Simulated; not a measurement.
# Ni8W2, PBE +U: a self-consistent calculation at fixed positions

Program: an electronic-structure code (development build), plane waves with its own PAW datasets. The cell is a slab in vacuum. It was generated, and needn't be a real material.

## Input

Lengths are in Å, energies in eV and positions fractional. Keys for the starting density, mixing and convergence are left out.

```yaml
crystal:
  lattice:
    - [4.335746, 0.0, 0.0]
    - [-0.637628, 4.411862, 0.0]
    - [0.0, 0.0, 15.942395]
  atoms:
    - { symbol: Ni, position: [0.856683, 0.562651, 0.048212], spin: 2.0 }
    - { symbol: Ni, position: [0.206723, 0.182841, 0.249248], spin: 2.0 }
    - { symbol: Ni, position: [0.429789, 0.771515, 0.023315], spin: 2.0 }
    - { symbol: Ni, position: [0.724875, 0.503202, 0.203975], spin: 2.0 }
    - { symbol: Ni, position: [0.356787, 0.229964, 0.092892], spin: 2.0 }
    - { symbol: Ni, position: [0.642132, 0.989478, 0.296442], spin: 2.0 }
    - { symbol: Ni, position: [0.771268, 0.005063, 0.123068], spin: 2.0 }
    - { symbol: Ni, position: [0.12617, 0.70385, 0.321346], spin: 2.0 }
    - { symbol: W, position: [0.279021, 0.73887, 0.183825], spin: 1.0 }
    - { symbol: W, position: [0.592166, 0.504443, 0.369769], spin: 1.0 }
kpoints:
  mp_grid: { grid: [4, 4, 1], shift: [0.0, 0.5, 0.0] }
magnetization:
  spin_polarized: true
scf:
  occupations: { method: fermi_dirac }
hamiltonian:
  pseudopotentials: { kind: paw }
  xc: pbe
  hubbard:
    projectors: all-electron-ortho-atomic
    sites:
      - { species: Ni, l: d, u: 4.16, j: 0.8 }
      - { species: W, l: d, u: 4.4, j: 0.45 }
basis:
  ecutwfc: 420
```

## Result

- Free energy: -67458.5576 eV per cell, -6745.8558 eV per atom (its zero depends on the PAW datasets)
- Energy extrapolated to zero smearing: -67458.4615 eV per cell
- Valence electrons: 172
- k-points at the start of the run: 8
- Spin: collinear
- Total spin moment of the cell: about 5.4 μB

Electrons near each atom are the smooth valence density's integral over a sphere (radii in Å: Ni 1.38, W 1.40). The spheres may overlap, only waves up to 11 Å⁻¹ are summed, and the values aren't ionic charges. The spin moments are the program's own, from other spheres that don't overlap.

| Atom | Electrons | Spin moment, μB |
|---|---|---|
| Ni 1 | 17.49 | 0.94 |
| Ni 2 | 18.05 | 0.01 |
| Ni 3 | 17.56 | 0.93 |
| Ni 4 | 18.05 | 0.07 |
| Ni 5 | 17.77 | 0.75 |
| Ni 6 | 17.93 | -0.37 |
| Ni 7 | 17.95 | 0.29 |
| Ni 8 | 18.11 | -0.18 |
| W 9 | 12.67 | -0.50 |
| W 10 | 12.24 | 2.20 |

Long-wave Fourier components of the smooth valence density, as the integral over the cell of the density times exp(-iG·r), in electrons:

| h k l | d, Å | Re | Im |
|---|---|---|---|
| 0 0 1 | 15.942 | 50.7 | -121 |
| 0 0 2 | 7.971 | -28.4 | -31.2 |
| 0 0 3 | 5.314 | 24.6 | -10.3 |
| 0 1 0 | 4.412 | -3.44 | 17.9 |
| 1 0 0 | 4.291 | -19.1 | 5.83 |
| 0 1 1 | 4.252 | 5.66 | 2.16 |
| 0 1 -1 | 4.252 | -4.30 | 7.09 |
| 1 0 1 | 4.144 | -5.79 | 12.3 |
| 1 0 -1 | 4.144 | -12.1 | -4.28 |
| 0 0 4 | 3.986 | 5.93 | -41.1 |
| 0 1 2 | 3.860 | -22.5 | 5.43 |
| 0 1 -2 | 3.860 | 1.24 | 15.6 |
| 1 0 2 | 3.778 | -0.69 | 7.09 |
| 1 0 -2 | 3.778 | -15.2 | 0.72 |

A later search on this cell and these settings reached a state 7.8 meV per atom lower, so the state above isn't the ground state.
